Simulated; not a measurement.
# Cu2CZnSe4, r2SCAN with spin-orbit coupling: a self-consistent calculation at fixed positions

Program: an electronic-structure code (development build), plane waves with its own PAW datasets. The cell is a known structure type with other elements put in, then strained and with its atoms displaced. It was generated, and needn't be a real material.

## Input

Lengths are in Å, energies in eV and positions fractional. Keys for the starting density, mixing and convergence are left out.

```yaml
crystal:
  lattice:
    - [-0.075199, 5.544382, 0.036383]
    - [5.524736, -0.075199, 0.092993]
    - [2.633227, 2.698776, -5.501057]
  atoms:
    - { symbol: Cu, position: [0.276641, 0.762443, 0.486111], spin: 1, spin_axis: [0.39483, 0.40466, -0.82484] }
    - { symbol: Cu, position: [0.751485, 0.269306, 0.481211], spin: 1, spin_axis: [0.39483, 0.40466, -0.82484] }
    - { symbol: C, position: [0.483497, 0.487327, 0.011075] }
    - { symbol: Zn, position: [0.020794, 0.009462, 0.99939] }
    - { symbol: Se, position: [0.368798, 0.371817, 0.760234] }
    - { symbol: Se, position: [0.614388, 0.147826, 0.25179] }
    - { symbol: Se, position: [0.88108, 0.870954, 0.716469] }
    - { symbol: Se, position: [0.106762, 0.622148, 0.262568] }
kpoints:
  mp_grid: { grid: [4, 4, 3], shift: [0.0, 0.0, 0.5] }
magnetization:
  noncollinear: true
  spin_orbit: true
scf:
  occupations: { method: fermi_dirac }
hamiltonian:
  pseudopotentials: { kind: paw_fr }
  xc: r2scan
basis:
  ecutwfc: 500
```

## Result

- Free energy: -38731.3365 eV per cell, -4841.4171 eV per atom (its zero depends on the PAW datasets)
- Energy extrapolated to zero smearing: -38731.2813 eV per cell
- Valence electrons: 118
- k-points at the start of the run: 48
- Spin: spinor wavefunctions, with every site's spin moment under 0.01 μB

Electrons near each atom are the smooth valence density's integral over a sphere (radii in Å: Cu 1.40, C 1.06, Zn 1.40, Se 1.40). The spheres may overlap, only waves up to 11 Å⁻¹ are summed, and the values aren't ionic charges.

| Atom | Electrons |
|---|---|
| Cu 1 | 18.66 |
| Cu 2 | 18.77 |
| C 3 | 3.12 |
| Zn 4 | 11.34 |
| Se 5 | 15.09 |
| Se 6 | 15.13 |
| Se 7 | 14.93 |
| Se 8 | 15.07 |

Long-wave Fourier components of the smooth valence density, as its integral over the cell times exp(-iG·r), in electrons:

| h k l | d, Å | Re | Im |
|---|---|---|---|
| 0 0 1 | 5.563 | -24.0 | -4.01 |
| 0 1 0 | 5.013 | 4.67 | -2.16 |
| 1 0 0 | 4.988 | 5.54 | -1.65 |
| 1 0 1 | 4.934 | 8.23 | -3.19 |
| 0 1 1 | 4.881 | 4.05 | -2.50 |
| 1 -1 0 | 3.966 | -19.6 | -5.38 |
| 1 1 1 | 3.859 | -19.7 | -1.56 |
| 1 -1 1 | 3.252 | 37.2 | 48.0 |
| 1 1 0 | 3.221 | 39.1 | 38.3 |
| 1 -1 -1 | 3.208 | 43.1 | -47.5 |
| 0 1 -1 | 3.127 | 7.01 | -4.93 |
| 1 1 2 | 3.123 | 42.5 | -44.5 |
| 1 0 -1 | 3.102 | 4.22 | -3.66 |
| 1 0 2 | 3.063 | 7.91 | -3.71 |

This state isn't known to be the ground state.
